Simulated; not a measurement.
# SrAs2Mn2, r2SCANh: a self-consistent calculation at fixed positions

Program: an electronic-structure code (development build), plane waves with its own PAW datasets. The cell is a known structure type with other elements put in, then strained and with its atoms displaced. It was generated, and needn't be a real material.

## Input

Lengths are in Å, energies in eV and positions fractional. Keys for the starting density, mixing and convergence are left out.

```yaml
crystal:
  lattice:
    - [-0.012375, 4.151219, -0.007407]
    - [4.102171, -0.012375, -0.021162]
    - [2.079131, 2.081405, -6.693483]
  atoms:
    - { symbol: Sr, position: [0.992109, 0.978501, 0.988802] }
    - { symbol: As, position: [0.35384, 0.367755, 0.273197] }
    - { symbol: As, position: [0.662249, 0.666496, 0.699278] }
    - { symbol: Mn, position: [0.744422, 0.220865, 0.49712] }
    - { symbol: Mn, position: [0.231894, 0.749125, 0.490201] }
kpoints:
  mp_grid: { grid: [3, 3, 2], shift: [0, 0, 0] }
magnetization:
  spin_polarized: false
scf:
  occupations: { method: fermi_dirac }
hamiltonian:
  pseudopotentials: { kind: paw }
  xc: r2scanh
basis:
  ecutwfc: 500
```

## Result

The hybrid ran on the mesh above. Its free energy and density were then corrected to a 5×5×3 mesh, by adding the change that an r2SCAN run showed between the two meshes.

- Free energy: -21088.8143 eV per cell, -4217.7629 eV per atom (its zero depends on the PAW datasets)
- Valence electrons: 70
- k-points at the start of the run: 10
- Spin: not polarised

Electrons near each atom are the smooth valence density's integral over a sphere (radii in Å: Sr 1.40, As 1.40, Mn 1.40). The spheres may overlap, only waves up to 11 Å⁻¹ are summed, and the values aren't ionic charges.

| Atom | Electrons |
|---|---|
| Sr 1 | 7.91 |
| As 2 | 14.18 |
| As 3 | 14.29 |
| Mn 4 | 14.47 |
| Mn 5 | 14.44 |

Long-wave Fourier components of the smooth valence density, as its integral over the cell times exp(-iG·r), in electrons:

| h k l | d, Å | Re | Im |
|---|---|---|---|
| 0 0 1 | 6.679 | -25.8 | -1.08 |
| 1 0 1 | 3.968 | -11.4 | -0.01 |
| 1 0 0 | 3.960 | -6.40 | 1.05 |
| 0 1 1 | 3.933 | -11.0 | 1.35 |
| 0 1 0 | 3.910 | -5.76 | 2.51 |
| 0 0 2 | 3.340 | 8.01 | -0.86 |
| 1 0 2 | 3.042 | 23.9 | 3.31 |
| 0 1 2 | 3.033 | 23.3 | 2.60 |
| 1 0 -1 | 3.031 | 22.9 | -2.69 |
| 0 1 -1 | 3.002 | 20.4 | -3.41 |
| 1 -1 0 | 2.927 | 4.05 | 1.17 |
| 1 1 1 | 2.909 | 4.05 | -4.54 |
| 1 -1 -1 | 2.685 | 18.4 | -1.64 |
| 1 1 2 | 2.677 | 20.2 | 6.01 |

This state isn't known to be the ground state.
